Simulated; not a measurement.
# Co2Te4Cr2, PBE +U: a self-consistent calculation at fixed positions

Program: an electronic-structure code (development build), plane waves with its own PAW datasets. The cell is a known structure type with other elements put in, at an estimated volume. It was generated, and needn't be a real material.

## Input

Lengths are in Å, energies in eV and positions fractional. Keys for the starting density, mixing and convergence are left out.

```yaml
crystal:
  lattice:
    - [0.0, 5.845486, 0.0]
    - [5.845486, 0.0, 0.0]
    - [2.922743, 2.922743, -5.807452]
  atoms:
    - { symbol: Co, position: [0.0, 0.0, 0.0], spin: 3, spin_axis: [0.41002, 0.41002, -0.81471] }
    - { symbol: Co, position: [0.75, 0.25, 0.5], spin: -3, spin_axis: [0.41002, 0.41002, -0.81471] }
    - { symbol: Te, position: [0.375, 0.375, 0.75] }
    - { symbol: Te, position: [0.625, 0.125, 0.25] }
    - { symbol: Te, position: [0.875, 0.875, 0.75] }
    - { symbol: Te, position: [0.125, 0.625, 0.25] }
    - { symbol: Cr, position: [0.5, 0.5, 0.0], spin: 3, spin_axis: [0.41002, 0.41002, -0.81471] }
    - { symbol: Cr, position: [0.25, 0.75, 0.5], spin: -3, spin_axis: [0.41002, 0.41002, -0.81471] }
kpoints:
  mp_grid: { grid: [4, 4, 3], shift: [0.5, 0.5, 0.0] }
magnetization:
  noncollinear: true
  spin_orbit: false
scf:
  occupations: { method: fermi_dirac }
hamiltonian:
  pseudopotentials: { kind: paw }
  xc: pbe
  hubbard:
    projectors: all-electron-ortho-atomic
    sites:
      - { species: Co, l: d, u_eff: 6.47 }
      - { species: Cr, l: d, u_eff: 3.25 }
basis:
  ecutwfc: 420
```

## Result

- Free energy: -44917.7595 eV per cell, -5614.7199 eV per atom (its zero depends on the PAW datasets)
- Energy extrapolated to zero smearing: -44917.7111 eV per cell
- Valence electrons: 126
- k-points at the start of the run: 48 (the crystal's symmetry wasn't imposed)
- Spin: spinor wavefunctions
- Total spin moment of the cell: about (-3.3, -3.3, 6.5) μB

Electrons near each atom are the smooth valence density's integral over a sphere (radii in Å: Co 1.39, Te 1.40, Cr 1.40). The spheres may overlap, only waves up to 11 Å⁻¹ are summed, and the values aren't ionic charges. The spin moments are the program's own, under a smooth weight round each atom that overlaps its neighbours', so an atom can show some of a neighbour's spin and they needn't add up to the total.

| Atom | Electrons | Spin moment (x, y, z), μB |
|---|---|---|
| Co 1 | 16.41 | 0.97, 0.97, -1.93 |
| Co 2 | 16.38 | -1.00, -1.00, 1.99 |
| Te 3 | 14.43 | 0.02, 0.02, -0.04 |
| Te 4 | 14.43 | 0.02, 0.02, -0.04 |
| Te 5 | 14.43 | 0.02, 0.02, -0.04 |
| Te 6 | 14.43 | 0.02, 0.02, -0.04 |
| Cr 7 | 13.41 | -1.41, -1.41, 2.81 |
| Cr 8 | 13.41 | -1.41, -1.41, 2.80 |

Eigenvalues of the Hubbard occupation matrices (spin and orbital together):

- Co 1 3d: 0.14 0.16 0.18 0.99 0.99 0.99 0.99 0.99 0.99 0.99
- Co 2 3d: 0.13 0.13 0.14 0.99 0.99 0.99 0.99 0.99 0.99 0.99
- Cr 7 3d: 0.04 0.04 0.10 0.11 0.11 0.84 0.89 0.89 0.97 0.98
- Cr 8 3d: 0.04 0.04 0.10 0.10 0.11 0.86 0.88 0.88 0.98 0.98

Long-wave Fourier components of the smooth valence density, as its integral over the cell times exp(-iG·r), in electrons:

| h k l | d, Å | Re | Im |
|---|---|---|---|
| 0 1 0 | 5.221 | 3.06 | -3.05 |
| 0 1 1 | 5.221 | 3.06 | 3.05 |
| 1 0 0 | 5.221 | 3.06 | 3.05 |
| 1 0 1 | 5.221 | 3.06 | -3.05 |
| 1 1 1 | 4.133 | 0.04 | 0.00 |
| 1 -1 0 | 4.133 | 0.04 | 0.00 |
| 1 1 0 | 3.368 | 46.4 | 41.4 |
| 1 1 2 | 3.368 | 46.4 | -41.4 |
| 1 -1 1 | 3.368 | 46.4 | 41.4 |
| 1 -1 -1 | 3.368 | 46.4 | -41.4 |
| 0 1 2 | 3.228 | 3.06 | -3.03 |
| 0 1 -1 | 3.228 | 3.06 | 3.03 |
| 1 0 2 | 3.228 | 3.06 | 3.03 |
| 1 0 -1 | 3.228 | 3.06 | -3.03 |

This state isn't known to be the ground state.
